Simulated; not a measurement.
# Mn2Cr4O8, a composed functional: a self-consistent calculation at fixed positions

Program: an electronic-structure code (development build), plane waves with its own PAW datasets. The cell is a known structure type with other elements put in, at an estimated volume. It was generated, and needn't be a real material.

## Input

Lengths are in Å, energies in eV and positions fractional. Keys for the starting density, mixing and convergence are left out.

```yaml
crystal:
  lattice:
    - [0.0, 4.18033827, 4.18033827]
    - [4.18033827, 0.0, 4.18033827]
    - [4.18033827, 4.18033827, 0.0]
  atoms:
    - { symbol: Mn, position: [0.125, 0.125, 0.125] }
    - { symbol: Mn, position: [0.875, 0.875, 0.875] }
    - { symbol: Cr, position: [0.5, 0.5, 0.5] }
    - { symbol: Cr, position: [0.0, 0.5, 0.5] }
    - { symbol: Cr, position: [0.5, 0.5, 0.0] }
    - { symbol: Cr, position: [0.5, 0.0, 0.5] }
    - { symbol: O, position: [0.262, 0.262, 0.262] }
    - { symbol: O, position: [0.286, 0.738, 0.738] }
    - { symbol: O, position: [0.262, 0.262, 0.714] }
    - { symbol: O, position: [0.738, 0.286, 0.738] }
    - { symbol: O, position: [0.714, 0.262, 0.262] }
    - { symbol: O, position: [0.738, 0.738, 0.738] }
    - { symbol: O, position: [0.262, 0.714, 0.262] }
    - { symbol: O, position: [0.738, 0.738, 0.286] }
kpoints:
  mp_grid: { grid: [4, 4, 4], shift: [0.0, 0.0, 0.0] }
magnetization:
  spin_polarized: false
scf:
  occupations: { method: fermi_dirac, width: 0.0646 }
  lower_state_search: "off"
hamiltonian:
  pseudopotentials: { kind: paw }
  xc: { exchange: { rpw86: 0.13, slater: 0.87 }, correlation: lyp }
basis:
  ecutwfc: 420
```

## Result

- Free energy: -25316.4370 eV per cell, -1808.3169 eV per atom (its zero depends on the PAW datasets)
- Energy extrapolated to zero smearing: -25316.2612 eV per cell
- Valence electrons: 134
- k-points at the start of the run: 8
- Spin: not polarised

Electrons near each atom are the smooth valence density's integral over a sphere (radii in Å: Mn 1.40, Cr 1.40, O 0.95). The spheres may overlap, only waves up to 11 Å⁻¹ are summed, and the values aren't ionic charges.

| Atom | Electrons |
|---|---|
| Mn 1 | 14.73 |
| Mn 2 | 14.73 |
| Cr 3 | 14.17 |
| Cr 4 | 14.17 |
| Cr 5 | 14.17 |
| Cr 6 | 14.17 |
| O 7 | 5.68 |
| O 8 | 5.68 |
| O 9 | 5.68 |
| O 10 | 5.68 |
| O 11 | 5.68 |
| O 12 | 5.68 |
| O 13 | 5.68 |
| O 14 | 5.68 |

Long-wave Fourier components of the smooth valence density, as its integral over the cell times exp(-iG·r), in electrons:

| h k l | d, Å | Re | Im |
|---|---|---|---|
| 0 1 0 | 4.827 | -10.1 | 0.00 |
| 1 0 0 | 4.827 | -10.1 | 0.00 |
| 1 1 1 | 4.827 | 10.1 | 0.00 |
| 0 0 1 | 4.827 | -10.1 | 0.00 |
| 0 1 -1 | 2.956 | 21.2 | 0.00 |
| 1 0 -1 | 2.956 | 21.2 | 0.00 |
| 1 1 2 | 2.956 | -21.2 | 0.00 |
| 1 2 1 | 2.956 | -21.2 | 0.00 |
| 1 -1 0 | 2.956 | 21.2 | 0.00 |
| 2 1 1 | 2.956 | -21.2 | 0.00 |
| 0 2 1 | 2.521 | -28.3 | 0.00 |
| 1 2 2 | 2.521 | -28.3 | 0.00 |
| 2 0 1 | 2.521 | -28.3 | 0.00 |
| 2 1 2 | 2.521 | -28.3 | 0.00 |

This state isn't known to be the ground state.
